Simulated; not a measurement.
# Ta2P2, a composed functional: a self-consistent calculation at fixed positions

Program: an electronic-structure code (development build), plane waves with its own PAW datasets. The cell is strained, with displaced atoms. It was generated, and needn't be a real material.

## Input

Lengths are in Å, energies in eV and positions fractional. Keys for the starting density, mixing and convergence are left out.

```yaml
crystal:
  lattice:
    - [-0.027763, 3.216627, -0.022211]
    - [3.235513, -0.027763, -0.015783]
    - [1.630867, 1.632418, -5.641111]
  atoms:
    - { symbol: Ta, position: [0.992983, 0.003761, 0.978794] }
    - { symbol: Ta, position: [0.735143, 0.240067, 0.483827] }
    - { symbol: P, position: [0.483874, 0.522878, 0.996092] }
    - { symbol: P, position: [0.257632, 0.745088, 0.521081] }
kpoints:
  mp_grid: { grid: [4, 4, 2], shift: [0, 0, 0] }
magnetization:
  spin_polarized: false
scf:
  occupations: { method: fermi_dirac }
hamiltonian:
  pseudopotentials: { kind: paw }
  xc:
    exchange: pbe
    correlation: pbe
    exx: { coeff: 0.309, omega: 0.115 }
basis:
  ecutwfc: 420
```

## Result

The hybrid ran on the mesh above. Its free energy and density were then corrected to a 6×6×3 mesh, by adding the change that a PBE run showed between the two meshes.

- Free energy: -21377.6813 eV per cell, -5344.4203 eV per atom (its zero depends on the PAW datasets)
- Valence electrons: 36
- k-points at the start of the run: 20
- Spin: not polarised

Electrons near each atom are the smooth valence density's integral over a sphere (radii in Å: Ta 1.40, P 1.39). The spheres may overlap, only waves up to 11 Å⁻¹ are summed, and the values aren't ionic charges.

| Atom | Electrons |
|---|---|
| Ta 1 | 11.84 |
| Ta 2 | 11.84 |
| P 3 | 5.59 |
| P 4 | 5.62 |

Long-wave Fourier components of the smooth valence density, as its integral over the cell times exp(-iG·r), in electrons:

| h k l | d, Å | Re | Im |
|---|---|---|---|
| 0 0 1 | 5.622 | -0.01 | 0.91 |
| 0 1 1 | 3.117 | 3.60 | 5.88 |
| 1 0 1 | 3.103 | 6.54 | -3.88 |
| 0 1 0 | 3.101 | 5.37 | -4.75 |
| 1 0 0 | 3.081 | 4.09 | 4.99 |
| 0 0 2 | 2.811 | 14.9 | 2.50 |
| 0 1 2 | 2.461 | 5.36 | -2.45 |
| 1 0 2 | 2.457 | 1.90 | 5.16 |
| 0 1 -1 | 2.437 | 4.15 | 3.35 |
| 1 0 -1 | 2.424 | 3.82 | -4.39 |
| 1 -1 0 | 2.301 | -0.04 | 0.42 |
| 1 1 1 | 2.261 | 0.10 | -0.32 |
| 1 -1 1 | 2.131 | 8.58 | 1.31 |
| 1 -1 -1 | 2.127 | 8.64 | -0.39 |

This state isn't known to be the ground state.
